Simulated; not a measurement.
# Ag3Tb3Ge3, PBE: a self-consistent calculation at fixed positions

Program: an electronic-structure code (development build), plane waves with its own PAW datasets. The cell matches entry 1509371 of the Crystallography Open Database, at 1.039 times its volume per atom.

## Input

Lengths are in Å, energies in eV and positions fractional. Keys for the starting density, mixing and convergence are left out.

```yaml
crystal:
  lattice:
    - [7.213452, 0.0, 0.0]
    - [-3.606726, 6.247033, 0.0]
    - [0.0, 0.0, 4.174972]
  atoms:
    - { symbol: Ag, position: [0.0, 0.0, 0.0] }
    - { symbol: Tb, position: [0.5867, 0.0, 0.0] }
    - { symbol: Tb, position: [0.4133, 0.4133, 0.0] }
    - { symbol: Tb, position: [0.0, 0.5867, 0.0] }
    - { symbol: Ge, position: [0.2467, 0.0, 0.5] }
    - { symbol: Ge, position: [0.7533, 0.7533, 0.5] }
    - { symbol: Ge, position: [0.0, 0.2467, 0.5] }
    - { symbol: Ag, position: [0.3333, 0.6667, 0.5] }
    - { symbol: Ag, position: [0.6667, 0.3333, 0.5] }
kpoints:
  mp_grid: { grid: [3, 3, 4], shift: [0.0, 0.0, 0.0] }
magnetization:
  spin_polarized: false
scf:
  occupations: { method: fermi_dirac }
  lower_state_search: "off"
hamiltonian:
  pseudopotentials: { kind: paw }
  xc: pbe
basis:
  ecutwfc: 420
```

## Result

- Free energy: -65476.4035 eV per cell, -7275.1559 eV per atom (its zero depends on the PAW datasets)
- Energy extrapolated to zero smearing: -65475.1425 eV per cell
- Valence electrons: 156
- k-points at the start of the run: 12
- Spin: not polarised

Electrons near each atom are the smooth valence density's integral over a sphere (radii in Å: Ag 1.40, Tb 1.40, Ge 1.40). The spheres may overlap, only waves up to 11 Å⁻¹ are summed, and the values aren't ionic charges.

| Atom | Electrons |
|---|---|
| Ag 1 | 18.24 |
| Tb 2 | 16.89 |
| Tb 3 | 16.90 |
| Tb 4 | 16.89 |
| Ge 5 | 12.89 |
| Ge 6 | 12.88 |
| Ge 7 | 12.89 |
| Ag 8 | 18.25 |
| Ag 9 | 18.25 |

Long-wave Fourier components of the smooth valence density, as its integral over the cell times exp(-iG·r), in electrons:

| h k l | d, Å | Re | Im |
|---|---|---|---|
| 0 1 0 | 6.247 | 1.42 | 0.00 |
| 1 0 0 | 6.247 | 1.42 | 0.00 |
| 1 -1 0 | 6.247 | 1.40 | 0.00 |
| 0 0 1 | 4.175 | -6.28 | 0.00 |
| 1 1 0 | 3.607 | 15.8 | 4.51 |
| 2 -1 0 | 3.607 | 15.8 | -4.51 |
| 1 -2 0 | 3.607 | 15.8 | 4.51 |
| 0 1 1 | 3.471 | 7.72 | 0.00 |
| 0 1 -1 | 3.471 | 7.72 | 0.00 |
| 1 0 1 | 3.471 | 7.72 | 0.00 |
| 1 0 -1 | 3.471 | 7.72 | 0.00 |
| 1 -1 1 | 3.471 | 7.74 | 0.00 |
| 1 -1 -1 | 3.471 | 7.74 | 0.00 |
| 0 2 0 | 3.123 | 13.1 | 0.00 |

This state isn't known to be the ground state.
